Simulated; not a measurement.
# O4Ag4Rb4, PBE: a self-consistent calculation at fixed positions

Program: an electronic-structure code (development build), plane waves with its own PAW datasets. The cell matches entry 1509489 of the Crystallography Open Database, at 1.033 times its volume per atom.

## Input

Lengths are in Å, energies in eV and positions fractional. Keys for the starting density, mixing and convergence are left out.

```yaml
crystal:
  lattice:
    - [0.0, 0.0, 5.855678]
    - [5.098443, -5.098443, 2.927839]
    - [5.098443, 5.098443, -2.927839]
  atoms:
    - { symbol: O, position: [0.242, 0.7836, 0.7836] }
    - { symbol: O, position: [0.9744, 0.7836, 0.2164] }
    - { symbol: O, position: [0.242, 0.2164, 0.2164] }
    - { symbol: O, position: [0.5416, 0.2164, 0.7836] }
    - { symbol: Ag, position: [0.1048, 0.5, 0.2096] }
    - { symbol: Ag, position: [0.3952, 0.2096, 0.5] }
    - { symbol: Ag, position: [0.3952, 0.5, 0.7904] }
    - { symbol: Ag, position: [0.1048, 0.7904, 0.5] }
    - { symbol: Rb, position: [0.7554, 0.1851, 0.1851] }
    - { symbol: Rb, position: [0.0595, 0.1851, 0.8149] }
    - { symbol: Rb, position: [0.7554, 0.8149, 0.8149] }
    - { symbol: Rb, position: [0.4297, 0.8149, 0.1851] }
kpoints:
  mp_grid: { grid: [4, 3, 3], shift: [0.5, 0.0, 0.0] }
magnetization:
  spin_polarized: false
scf:
  occupations: { method: fermi_dirac, width: 0.1468 }
  lower_state_search: "off"
hamiltonian:
  pseudopotentials: { kind: paw }
  xc: pbe
basis:
  ecutwfc: 420
```

## Result

- Free energy: -45700.7233 eV per cell, -3808.3936 eV per atom (its zero depends on the PAW datasets)
- Energy extrapolated to zero smearing: -45700.7205 eV per cell
- Valence electrons: 136
- k-points at the start of the run: 12
- Spin: not polarised

Electrons near each atom are the smooth valence density's integral over a sphere (radii in Å: O 0.95, Ag 1.40, Rb 1.40). The spheres may overlap, only waves up to 11 Å⁻¹ are summed, and the values aren't ionic charges.

| Atom | Electrons |
|---|---|
| O 1 | 5.59 |
| O 2 | 5.59 |
| O 3 | 5.59 |
| O 4 | 5.59 |
| Ag 5 | 18.21 |
| Ag 6 | 18.21 |
| Ag 7 | 18.21 |
| Ag 8 | 18.21 |
| Rb 9 | 7.48 |
| Rb 10 | 7.48 |
| Rb 11 | 7.48 |
| Rb 12 | 7.48 |

Long-wave Fourier components of the smooth valence density, as the integral over the cell of the density times exp(-iG·r), in electrons:

| h k l | d, Å | Re | Im |
|---|---|---|---|
| 0 0 1 | 7.210 | -9.23 | 0.00 |
| 0 1 0 | 7.210 | -9.23 | 0.00 |
| 0 1 1 | 5.098 | -11.3 | 0.00 |
| 0 1 -1 | 5.098 | -11.3 | 0.00 |
| 1 0 0 | 5.078 | 1.30 | -40.8 |
| 1 0 -1 | 5.078 | 1.30 | 40.8 |
| 1 1 0 | 5.078 | 1.30 | 40.8 |
| 1 1 -1 | 5.078 | 1.30 | -40.8 |
| 0 0 2 | 3.605 | -28.8 | 0.00 |
| 0 2 0 | 3.605 | -28.8 | 0.00 |
| 1 2 0 | 3.598 | -0.45 | 8.79 |
| 1 2 -1 | 3.598 | -0.45 | -8.79 |
| 1 0 1 | 3.598 | -0.45 | -8.79 |
| 1 0 -2 | 3.598 | -0.45 | 8.79 |

This state isn't known to be the ground state.
